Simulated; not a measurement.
# Y2Na2O4H7, r2SCAN: a self-consistent calculation at fixed positions

Program: an electronic-structure code (development build), plane waves with its own PAW datasets. The cell is a crystal's, with a point defect. It was generated, and needn't be a real material.

## Input

Lengths are in Å, energies in eV and positions fractional. Keys for the starting density, mixing and convergence are left out.

```yaml
crystal:
  lattice:
    - [5.596507, -0.077522, -0.009868]
    - [-2.869953, 6.004167, 0.039876]
    - [-0.945828, -2.811906, 5.893765]
  atoms:
    - { symbol: "Y", position: [0.132377, 0.876238, 0.222885] }
    - { symbol: "Y", position: [0.86301, 0.126663, 0.776451] }
    - { symbol: Na, position: [0.82054, 0.647279, 0.482544] }
    - { symbol: Na, position: [0.180526, 0.36355, 0.522666] }
    - { symbol: O, position: [0.378507, 0.514444, 0.279885] }
    - { symbol: O, position: [0.612694, 0.482996, 0.718929] }
    - { symbol: O, position: [0.21122, 0.721152, 0.70682] }
    - { symbol: O, position: [0.780995, 0.278028, 0.291808] }
    - { symbol: H, position: [0.382994, 0.847349, 0.730082] }
    - { symbol: H, position: [0.615318, 0.1577, 0.270699] }
    - { symbol: H, position: [0.795738, 0.258254, 0.144784] }
    - { symbol: H, position: [0.27828, 0.382977, 0.152059] }
    - { symbol: H, position: [0.724713, 0.625346, 0.847042] }
    - { symbol: H, position: [0.342753, 0.625059, 0.279256] }
    - { symbol: H, position: [0.651536, 0.368944, 0.71536] }
kpoints:
  mp_grid: { grid: [4, 4, 3], shift: [0.0, 0.0, 0.0] }
magnetization:
  spin_polarized: false
scf:
  occupations: { method: fermi_dirac }
  lower_state_search: "off"
hamiltonian:
  pseudopotentials: { kind: paw }
  xc: r2scan
basis:
  ecutwfc: 500
```

## Result

- Free energy: -13075.0233 eV per cell, -871.6682 eV per atom (its zero depends on the PAW datasets)
- Energy extrapolated to zero smearing: -13074.8931 eV per cell
- Valence electrons: 71
- k-points at the start of the run: 26
- Spin: not polarised

Electrons near each atom are the smooth valence density's integral over a sphere (radii in Å: Y 1.40, Na 1.40, O 0.95, H 0.66). The spheres may overlap, only waves up to 11 Å⁻¹ are summed, and the values aren't ionic charges.

| Atom | Electrons |
|---|---|
| Y 1 | 8.78 |
| Y 2 | 8.82 |
| Na 3 | 8.58 |
| Na 4 | 8.62 |
| O 5 | 6.24 |
| O 6 | 6.18 |
| O 7 | 5.86 |
| O 8 | 6.14 |
| H 9 | 1.27 |
| H 10 | 1.37 |
| H 11 | 1.10 |
| H 12 | 1.36 |
| H 13 | 1.23 |
| H 14 | 1.45 |
| H 15 | 1.35 |

Long-wave Fourier components of the smooth valence density, as its integral over the cell times exp(-iG·r), in electrons:

| h k l | d, Å | Re | Im |
|---|---|---|---|
| 0 0 1 | 5.909 | -17.4 | -0.30 |
| 0 1 0 | 5.393 | -12.6 | -0.53 |
| 0 1 -1 | 5.254 | 12.0 | -0.61 |
| 1 -1 0 | 5.111 | 0.92 | 0.26 |
| 1 0 0 | 4.736 | 9.35 | 0.56 |
| 1 0 -1 | 4.486 | 3.21 | 0.70 |
| 1 -1 1 | 3.963 | -9.85 | 0.26 |
| 1 -1 -1 | 3.774 | 0.20 | -0.30 |
| 0 1 1 | 3.336 | 11.6 | -0.84 |
| 0 1 -2 | 3.238 | -8.14 | 0.01 |
| 1 0 1 | 3.215 | -7.79 | 0.32 |
| 1 1 -1 | 3.195 | 8.36 | -0.46 |
| 1 -2 1 | 3.173 | -13.2 | -0.33 |
| 1 -2 0 | 3.150 | -26.0 | -1.62 |

This state isn't known to be the ground state.
